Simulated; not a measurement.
# CaGe2Hg2, a composed functional: a self-consistent calculation at fixed positions

Program: an electronic-structure code (development build), plane waves with its own PAW datasets. The cell is a known structure type with other elements put in, at an estimated volume. It was generated, and needn't be a real material.

## Input

Lengths are in Å, energies in eV and positions fractional. Keys for the starting density, mixing and convergence are left out.

```yaml
crystal:
  lattice:
    - [0.0, 4.579313, 0.0]
    - [4.579313, 0.0, 0.0]
    - [2.289656, 2.289656, -5.839628]
  atoms:
    - { symbol: Ca, position: [0.0, 0.0, 0.0] }
    - { symbol: Ge, position: [0.391, 0.391, 0.218] }
    - { symbol: Ge, position: [0.609, 0.609, 0.782] }
    - { symbol: Hg, position: [0.75, 0.25, 0.5] }
    - { symbol: Hg, position: [0.25, 0.75, 0.5] }
kpoints:
  mp_grid: { grid: [3, 3, 2], shift: [0, 0, 0] }
magnetization:
  spin_polarized: false
scf:
  occupations: { method: cold, width: 0.0868 }
hamiltonian:
  pseudopotentials: { kind: paw }
  xc:
    exchange: pbe
    correlation: pbe
    exx: [{ coeff: 0.314, omega: 0.68 }, { coeff: 0.079 }]
basis:
  ecutwfc: 420
```

## Result

The hybrid ran on the mesh above. Its free energy and density were then corrected to a 4×4×3 mesh, by adding the change that a PBE run showed between the two meshes.

- Free energy: -38043.2997 eV per cell, -7608.6599 eV per atom (its zero depends on the PAW datasets)
- Valence electrons: 78
- k-points at the start of the run: 8
- Spin: not polarised

Electrons near each atom are the smooth valence density's integral over a sphere (radii in Å: Ca 1.40, Ge 1.40, Hg 1.40). The spheres may overlap, only waves up to 11 Å⁻¹ are summed, and the values aren't ionic charges.

| Atom | Electrons |
|---|---|
| Ca 1 | 8.21 |
| Ge 2 | 12.83 |
| Ge 3 | 12.83 |
| Hg 4 | 18.60 |
| Hg 5 | 18.60 |

Long-wave Fourier components of the smooth valence density, as its integral over the cell times exp(-iG·r), in electrons:

| h k l | d, Å | Re | Im |
|---|---|---|---|
| 0 0 1 | 5.840 | -21.8 | 0.00 |
| 0 1 0 | 4.263 | -10.7 | 0.00 |
| 0 1 1 | 4.263 | -10.7 | 0.00 |
| 1 0 1 | 4.263 | -10.7 | 0.00 |
| 1 0 0 | 4.263 | -10.7 | 0.00 |
| 1 1 1 | 3.238 | -0.71 | 0.00 |
| 1 -1 0 | 3.238 | -0.67 | 0.00 |
| 1 0 2 | 2.966 | 14.4 | 0.00 |
| 0 1 2 | 2.966 | 14.4 | 0.00 |
| 0 1 -1 | 2.966 | 14.4 | 0.00 |
| 1 0 -1 | 2.966 | 14.4 | 0.00 |
| 0 0 2 | 2.920 | 12.2 | 0.00 |
| 1 1 0 | 2.832 | 32.8 | 0.00 |
| 1 1 2 | 2.832 | 32.8 | 0.00 |

This state isn't known to be the ground state.
